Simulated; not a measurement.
# Cs2YCl5Na, a composed functional: a self-consistent calculation at fixed positions

Program: an electronic-structure code (development build), plane waves with its own PAW datasets. The cell is a crystal's, with a point defect. It was generated, and needn't be a real material.

## Input

Lengths are in Å, energies in eV and positions fractional. Keys for the starting density, mixing and convergence are left out.

```yaml
crystal:
  lattice:
    - [0.062387, 5.459937, 5.349485]
    - [5.261964, 0.233426, 5.178446]
    - [5.507422, 5.534356, -0.012031]
  atoms:
    - { symbol: Cs, position: [0.246488, 0.264052, 0.253296] }
    - { symbol: Cs, position: [0.76151, 0.743863, 0.73848] }
    - { symbol: "Y", position: [0.003532, 0.979052, 0.003632] }
    - { symbol: Cl, position: [0.75969, 0.251318, 0.251243] }
    - { symbol: Cl, position: [0.273486, 0.757539, 0.217095] }
    - { symbol: Cl, position: [0.232268, 0.778938, 0.736669] }
    - { symbol: Cl, position: [0.785754, 0.221138, 0.760425] }
    - { symbol: Cl, position: [0.255674, 0.246018, 0.748055] }
    - { symbol: Na, position: [0.507125, 0.502732, 0.500884] }
kpoints:
  mp_grid: { grid: [3, 3, 3], shift: [0.5, 0.5, 0.0] }
magnetization:
  spin_polarized: false
scf:
  occupations: { method: fermi_dirac }
  lower_state_search: "off"
hamiltonian:
  pseudopotentials: { kind: paw }
  xc: { exchange: r2scan, correlation: pbe }
total_charge: 1
basis:
  ecutwfc: 500
```

## Result

- Free energy: -22162.1668 eV per cell, -2462.4630 eV per atom (its zero depends on the PAW datasets)
- Energy extrapolated to zero smearing: -22162.1668 eV per cell
- Valence electrons: 72
- k-points at the start of the run: 14
- Spin: not polarised

Electrons near each atom are the smooth valence density's integral over a sphere (radii in Å: Cs 1.40, Y 1.40, Cl 1.28, Na 1.40). The spheres may overlap, only waves up to 11 Å⁻¹ are summed, and the values aren't ionic charges.

| Atom | Electrons |
|---|---|
| Cs 1 | 6.67 |
| Cs 2 | 6.67 |
| Y 3 | 8.73 |
| Cl 4 | 6.24 |
| Cl 5 | 6.26 |
| Cl 6 | 6.29 |
| Cl 7 | 6.29 |
| Cl 8 | 6.24 |
| Na 9 | 8.22 |

Long-wave Fourier components of the smooth valence density, as its integral over the cell times exp(-iG·r), in electrons:

| h k l | d, Å | Re | Im |
|---|---|---|---|
| 0 0 1 | 6.282 | 0.99 | 6.31 |
| 1 1 1 | 6.262 | 1.56 | -5.26 |
| 1 0 0 | 6.171 | 2.44 | -6.26 |
| 0 1 0 | 5.910 | 2.11 | -5.06 |
| 1 0 1 | 5.372 | 9.43 | 1.17 |
| 0 1 1 | 5.344 | 9.21 | 3.16 |
| 1 1 0 | 5.266 | 21.0 | -1.18 |
| 1 1 2 | 3.904 | 8.53 | -0.20 |
| 2 1 1 | 3.821 | 18.1 | 1.35 |
| 1 0 -1 | 3.820 | 17.5 | -2.84 |
| 0 1 -1 | 3.703 | 17.6 | -0.84 |
| 1 2 1 | 3.686 | 17.2 | 1.50 |
| 1 -1 0 | 3.683 | 8.61 | -0.23 |
| 2 1 2 | 3.303 | -5.06 | -2.73 |

This state isn't known to be the ground state.
